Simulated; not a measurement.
# Ag2Ge2Y, PBE: a self-consistent calculation at fixed positions

Program: an electronic-structure code (development build), plane waves with its own PAW datasets. The cell is a known structure type with other elements put in, then strained and with its atoms displaced. It was generated, and needn't be a real material.

## Input

Lengths are in Å, energies in eV and positions fractional. Keys for the starting density, mixing and convergence are left out.

```yaml
crystal:
  lattice:
    - [-0.012608, 4.527454, 0.00164]
    - [4.341104, -0.012608, 0.139624]
    - [1.988025, 2.255353, -5.540172]
  atoms:
    - { symbol: Ag, position: [0.753252, 0.238982, 0.464393] }
    - { symbol: Ag, position: [0.243866, 0.731593, 0.48144] }
    - { symbol: Ge, position: [0.397625, 0.415711, 0.233947] }
    - { symbol: Ge, position: [0.626558, 0.656334, 0.74021] }
    - { symbol: "Y", position: [0.056005, 0.97461, 0.002125] }
kpoints:
  mp_grid: { grid: [4, 4, 3], shift: [0.0, 0.0, 0.0] }
magnetization:
  spin_polarized: false
scf:
  occupations: { method: fermi_dirac }
  lower_state_search: "off"
hamiltonian:
  pseudopotentials: { kind: paw }
  xc: pbe
basis:
  ecutwfc: 420
```

## Result

- Free energy: -27620.6289 eV per cell, -5524.1258 eV per atom (its zero depends on the PAW datasets)
- Energy extrapolated to zero smearing: -27620.6011 eV per cell
- Valence electrons: 77
- k-points at the start of the run: 26
- Spin: not polarised

Electrons near each atom are the smooth valence density's integral over a sphere (radii in Å: Ag 1.40, Ge 1.40, Y 1.40). The spheres may overlap, only waves up to 11 Å⁻¹ are summed, and the values aren't ionic charges.

| Atom | Electrons |
|---|---|
| Ag 1 | 18.18 |
| Ag 2 | 18.22 |
| Ge 3 | 13.07 |
| Ge 4 | 12.89 |
| Y 5 | 8.69 |

Long-wave Fourier components of the smooth valence density, as its integral over the cell times exp(-iG·r), in electrons:

| h k l | d, Å | Re | Im |
|---|---|---|---|
| 0 0 1 | 5.602 | -23.9 | -5.74 |
| 1 0 0 | 4.199 | -9.52 | -1.16 |
| 1 0 1 | 4.196 | -7.99 | -2.53 |
| 0 1 0 | 4.132 | -9.80 | 4.75 |
| 0 1 1 | 3.959 | -9.56 | 3.00 |
| 1 -1 0 | 3.140 | -1.75 | 2.48 |
| 1 1 1 | 3.122 | -0.57 | -12.4 |
| 0 1 -1 | 2.923 | 19.0 | -3.10 |
| 1 0 -1 | 2.882 | 14.6 | -3.23 |
| 1 0 2 | 2.880 | 16.4 | -1.32 |
| 0 0 2 | 2.801 | 8.80 | 4.80 |
| 1 -1 1 | 2.794 | 27.5 | -0.41 |
| 1 1 0 | 2.783 | 30.0 | 1.01 |
| 0 1 2 | 2.744 | 19.1 | 0.62 |

This state isn't known to be the ground state.
